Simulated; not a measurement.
# K2IrCl6, a composed functional: a self-consistent calculation at fixed positions

Program: an electronic-structure code (development build), plane waves with its own PAW datasets. The cell is a known structure type with other elements put in, at an estimated volume. It was generated, and needn't be a real material.

## Input

Lengths are in Å, energies in eV and positions fractional. Keys for the starting density, mixing and convergence are left out.

```yaml
crystal:
  lattice:
    - [0.0, 4.76590892, 4.76590892]
    - [4.76590892, 0.0, 4.76590892]
    - [4.76590892, 4.76590892, 0.0]
  atoms:
    - { symbol: K, position: [0.25, 0.25, 0.25] }
    - { symbol: K, position: [0.75, 0.75, 0.75] }
    - { symbol: Ir, position: [0.0, 0.0, 0.0] }
    - { symbol: Cl, position: [0.76003, 0.23997, 0.23997] }
    - { symbol: Cl, position: [0.23997, 0.76003, 0.23997] }
    - { symbol: Cl, position: [0.23997, 0.76003, 0.76003] }
    - { symbol: Cl, position: [0.76003, 0.23997, 0.76003] }
    - { symbol: Cl, position: [0.23997, 0.23997, 0.76003] }
    - { symbol: Cl, position: [0.76003, 0.76003, 0.23997] }
kpoints:
  mp_grid: { grid: [3, 3, 3], shift: [0.0, 0.0, 0.0] }
magnetization:
  spin_polarized: false
scf:
  occupations: { method: methfessel_paxton, width: 0.0163 }
  lower_state_search: "off"
hamiltonian:
  pseudopotentials: { kind: paw }
  xc:
    exchange: { pbe: { weight: 1.0, kappa: 1.014, mu: 0.138 } }
    correlation: { pbe: { weight: 1.0, beta: 0.0421 } }
basis:
  ecutwfc: 420
```

## Result

- Free energy: -21275.4426 eV per cell, -2363.9381 eV per atom (its zero depends on the PAW datasets)
- Energy extrapolated to zero smearing: -21275.4416 eV per cell
- Valence electrons: 77
- k-points at the start of the run: 4
- Spin: not polarised

Electrons near each atom are the smooth valence density's integral over a sphere (radii in Å: K 1.40, Ir 1.40, Cl 1.28). The spheres may overlap, only waves up to 11 Å⁻¹ are summed, and the values aren't ionic charges.

| Atom | Electrons |
|---|---|
| K 1 | 7.81 |
| K 2 | 7.81 |
| Ir 3 | 16.29 |
| Cl 4 | 6.27 |
| Cl 5 | 6.27 |
| Cl 6 | 6.27 |
| Cl 7 | 6.27 |
| Cl 8 | 6.27 |
| Cl 9 | 6.27 |

Long-wave Fourier components of the smooth valence density, as its integral over the cell times exp(-iG·r), in electrons:

| h k l | d, Å | Re | Im |
|---|---|---|---|
| 0 0 1 | 5.503 | 16.3 | 0.00 |
| 0 1 0 | 5.503 | 16.3 | 0.00 |
| 1 0 0 | 5.503 | 16.3 | 0.00 |
| 1 1 1 | 5.503 | 16.3 | 0.00 |
| 0 1 1 | 4.766 | 10.5 | 0.00 |
| 1 0 1 | 4.766 | 10.5 | 0.00 |
| 1 1 0 | 4.766 | 10.5 | 0.00 |
| 0 1 -1 | 3.370 | 13.8 | 0.00 |
| 1 0 -1 | 3.370 | 13.8 | 0.00 |
| 1 1 2 | 3.370 | 13.8 | 0.00 |
| 1 -1 0 | 3.370 | 13.8 | 0.00 |
| 1 2 1 | 3.370 | 13.8 | 0.00 |
| 2 1 1 | 3.370 | 13.8 | 0.00 |
| 0 1 2 | 2.874 | 9.03 | 0.00 |

This state isn't known to be the ground state.
